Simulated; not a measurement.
# Sr, r2SCAN: a self-consistent calculation at fixed positions

Program: an electronic-structure code (development build), plane waves with its own PAW datasets. The cell matches entry 9012727 of the Crystallography Open Database, at 0.968 times its volume per atom.

## Input

Lengths are in Å, energies in eV and positions fractional. Keys for the starting density, mixing and convergence are left out.

```yaml
crystal:
  lattice:
    - [-2.40863631, 2.40863631, 2.40863631]
    - [2.40863631, -2.40863631, 2.40863631]
    - [2.40863631, 2.40863631, -2.40863631]
  atoms:
    - { symbol: Sr, position: [0.0, 0.0, 0.0] }
kpoints:
  mp_grid: { grid: [5, 5, 5], shift: [0.5, 0.5, 0.5] }
magnetization:
  spin_polarized: false
scf:
  occupations: { method: fermi_dirac }
  lower_state_search: "off"
hamiltonian:
  pseudopotentials: { kind: paw }
  xc: r2scan
basis:
  ecutwfc: 500
```

## Result

- Free energy: -3555.1376 eV per cell, -3555.1376 eV per atom (its zero depends on the PAW datasets)
- Energy extrapolated to zero smearing: -3555.1117 eV per cell
- Valence electrons: 10
- k-points at the start of the run: 10
- Spin: not polarised

Electrons near each atom are the smooth valence density's integral over a sphere (radii in Å: Sr 1.40). The spheres may overlap, only waves up to 11 Å⁻¹ are summed, and the values aren't ionic charges.

| Atom | Electrons |
|---|---|
| Sr 1 | 7.94 |

Long-wave Fourier components of the smooth valence density, as its integral over the cell times exp(-iG·r), in electrons:

| h k l | d, Å | Re | Im |
|---|---|---|---|
| 0 0 1 | 3.406 | 5.19 | 0.00 |
| 0 1 0 | 3.406 | 5.19 | 0.00 |
| 0 1 -1 | 3.406 | 5.19 | 0.00 |
| 1 0 0 | 3.406 | 5.19 | 0.00 |
| 1 0 -1 | 3.406 | 5.19 | 0.00 |
| 1 -1 0 | 3.406 | 5.19 | 0.00 |
| 1 1 -1 | 2.409 | 3.49 | 0.00 |
| 1 -1 1 | 2.409 | 3.49 | 0.00 |
| 1 -1 -1 | 2.409 | 3.49 | 0.00 |
| 0 1 1 | 1.967 | 2.26 | 0.00 |
| 0 1 -2 | 1.967 | 2.26 | 0.00 |
| 0 2 -1 | 1.967 | 2.26 | 0.00 |
| 1 0 1 | 1.967 | 2.26 | 0.00 |
| 1 0 -2 | 1.967 | 2.26 | 0.00 |

This state isn't known to be the ground state.
